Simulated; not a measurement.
# F12Cl12Sn12, a composed functional: a self-consistent calculation at fixed positions

Program: an electronic-structure code (development build), plane waves with its own PAW datasets. The cell is a slab in vacuum. It was generated, and needn't be a real material.

## Input

Lengths are in Å, energies in eV and positions fractional. Keys for the starting density, mixing and convergence are left out.

```yaml
crystal:
  lattice:
    - [6.070992, 0.0, 0.0]
    - [0.112377, -10.221236, 0.0]
    - [0.0, 0.0, 28.18169183]
  atoms:
    - { symbol: F, position: [0.405164, 0.522203, 0.307559] }
    - { symbol: F, position: [0.412617, 0.51162, 0.46422355] }
    - { symbol: F, position: [0.398292, 0.517619, 0.61223126] }
    - { symbol: F, position: [0.096241, 0.031778, 0.38715101] }
    - { symbol: F, position: [0.097291, 0.025737, 0.54377739] }
    - { symbol: F, position: [0.104649, 0.016023, 0.69838575] }
    - { symbol: F, position: [0.904102, 0.977783, 0.31012447] }
    - { symbol: F, position: [0.885873, 0.983061, 0.46700591] }
    - { symbol: F, position: [0.904171, 0.999987, 0.61385279] }
    - { symbol: F, position: [0.602157, 0.482677, 0.38325986] }
    - { symbol: F, position: [0.595563, 0.476947, 0.53909326] }
    - { symbol: F, position: [0.585229, 0.472806, 0.68905826] }
    - { symbol: Cl, position: [0.395214, 0.871944, 0.31367725] }
    - { symbol: Cl, position: [0.410298, 0.874964, 0.46073236] }
    - { symbol: Cl, position: [0.406949, 0.86198, 0.61867487] }
    - { symbol: Cl, position: [0.091467, 0.360872, 0.38006973] }
    - { symbol: Cl, position: [0.125481, 0.376205, 0.53650176] }
    - { symbol: Cl, position: [0.109, 0.376306, 0.69533876] }
    - { symbol: Cl, position: [0.894412, 0.635755, 0.31025894] }
    - { symbol: Cl, position: [0.921257, 0.650216, 0.46616695] }
    - { symbol: Cl, position: [0.902805, 0.641645, 0.61530254] }
    - { symbol: Cl, position: [0.587, 0.129766, 0.38626] }
    - { symbol: Cl, position: [0.588679, 0.13812, 0.53852325] }
    - { symbol: Cl, position: [0.588502, 0.14335, 0.68848218] }
    - { symbol: Sn, position: [0.21452, 0.094889, 0.30807955] }
    - { symbol: Sn, position: [0.221026, 0.086883, 0.46344705] }
    - { symbol: Sn, position: [0.21214, 0.076054, 0.61796518] }
    - { symbol: Sn, position: [0.306567, 0.5783, 0.39234876] }
    - { symbol: Sn, position: [0.252269, 0.587304, 0.54079808] }
    - { symbol: Sn, position: [0.284843, 0.584678, 0.69345869] }
    - { symbol: Sn, position: [0.706195, 0.419879, 0.30161426] }
    - { symbol: Sn, position: [0.695686, 0.413193, 0.46370559] }
    - { symbol: Sn, position: [0.720553, 0.435801, 0.61683644] }
    - { symbol: Sn, position: [0.802821, 0.919397, 0.39361197] }
    - { symbol: Sn, position: [0.789996, 0.908153, 0.54445671] }
    - { symbol: Sn, position: [0.779675, 0.904596, 0.69776715] }
kpoints:
  mp_grid: { grid: [3, 2, 1], shift: [0.0, 0.0, 0.0] }
magnetization:
  spin_polarized: false
scf:
  occupations: { method: fermi_dirac, width: 0.0167 }
  lower_state_search: "off"
hamiltonian:
  pseudopotentials: { kind: paw }
  xc: { exchange: r2scan, correlation: pbe }
efield:
  axis: 3
  dipole_correction: true
  amplitude: 0.203
basis:
  ecutwfc: 500
```

## Result

- Free energy: -95203.3969 eV per cell, -2644.5388 eV per atom (its zero depends on the PAW datasets)
- Energy extrapolated to zero smearing: -95203.3969 eV per cell
- Valence electrons: 336
- k-points at the start of the run: 4
- Spin: not polarised

Electrons near each atom are the smooth valence density's integral over a sphere (radii in Å: F 0.96, Cl 1.28, Sn 1.40). The spheres may overlap, only waves up to 11 Å⁻¹ are summed, and the values aren't ionic charges.

| Atom | Electrons |
|---|---|
| F 1 | 6.72 |
| F 2 | 6.82 |
| F 3 | 6.77 |
| F 4 | 6.76 |
| F 5 | 6.76 |
| F 6 | 6.68 |
| F 7 | 6.69 |
| F 8 | 6.76 |
| F 9 | 6.78 |
| F 10 | 6.77 |
| F 11 | 6.75 |
| F 12 | 6.75 |
| Cl 13 | 6.21 |
| Cl 14 | 6.27 |
| Cl 15 | 6.26 |
| Cl 16 | 6.22 |
| Cl 17 | 6.32 |
| Cl 18 | 6.24 |
| Cl 19 | 6.21 |
| Cl 20 | 6.22 |
| Cl 21 | 6.30 |
| Cl 22 | 6.26 |
| Cl 23 | 6.22 |
| Cl 24 | 6.17 |
| Sn 25 | 11.88 |
| Sn 26 | 11.96 |
| Sn 27 | 12.11 |
| Sn 28 | 12.04 |
| Sn 29 | 12.07 |
| Sn 30 | 12.00 |
| Sn 31 | 11.96 |
| Sn 32 | 12.05 |
| Sn 33 | 12.11 |
| Sn 34 | 12.01 |
| Sn 35 | 11.92 |
| Sn 36 | 11.79 |

Long-wave Fourier components of the smooth valence density, as the integral over the cell of the density times exp(-iG·r), in electrons:

| h k l | d, Å | Re | Im |
|---|---|---|---|
| 0 0 1 | 28.182 | -231 | 3.04 |
| 0 0 2 | 14.091 | 29.2 | -2.60 |
| 0 1 0 | 10.221 | -1.32 | 0.40 |
| 0 1 1 | 9.609 | -4.70 | -0.52 |
| 0 1 -1 | 9.609 | 5.30 | -0.90 |
| 0 0 3 | 9.394 | 70.9 | -0.03 |
| 0 1 2 | 8.274 | 4.56 | 3.19 |
| 0 1 -2 | 8.274 | -2.29 | -1.13 |
| 0 0 4 | 7.045 | -24.7 | 1.31 |
| 0 1 3 | 6.917 | 0.95 | -4.32 |
| 0 1 -3 | 6.917 | -1.93 | 3.44 |
| 1 0 0 | 6.071 | -1.79 | -2.63 |
| 1 0 1 | 5.934 | 2.56 | 3.37 |
| 1 0 -1 | 5.934 | -0.28 | 0.51 |

This state isn't known to be the ground state.
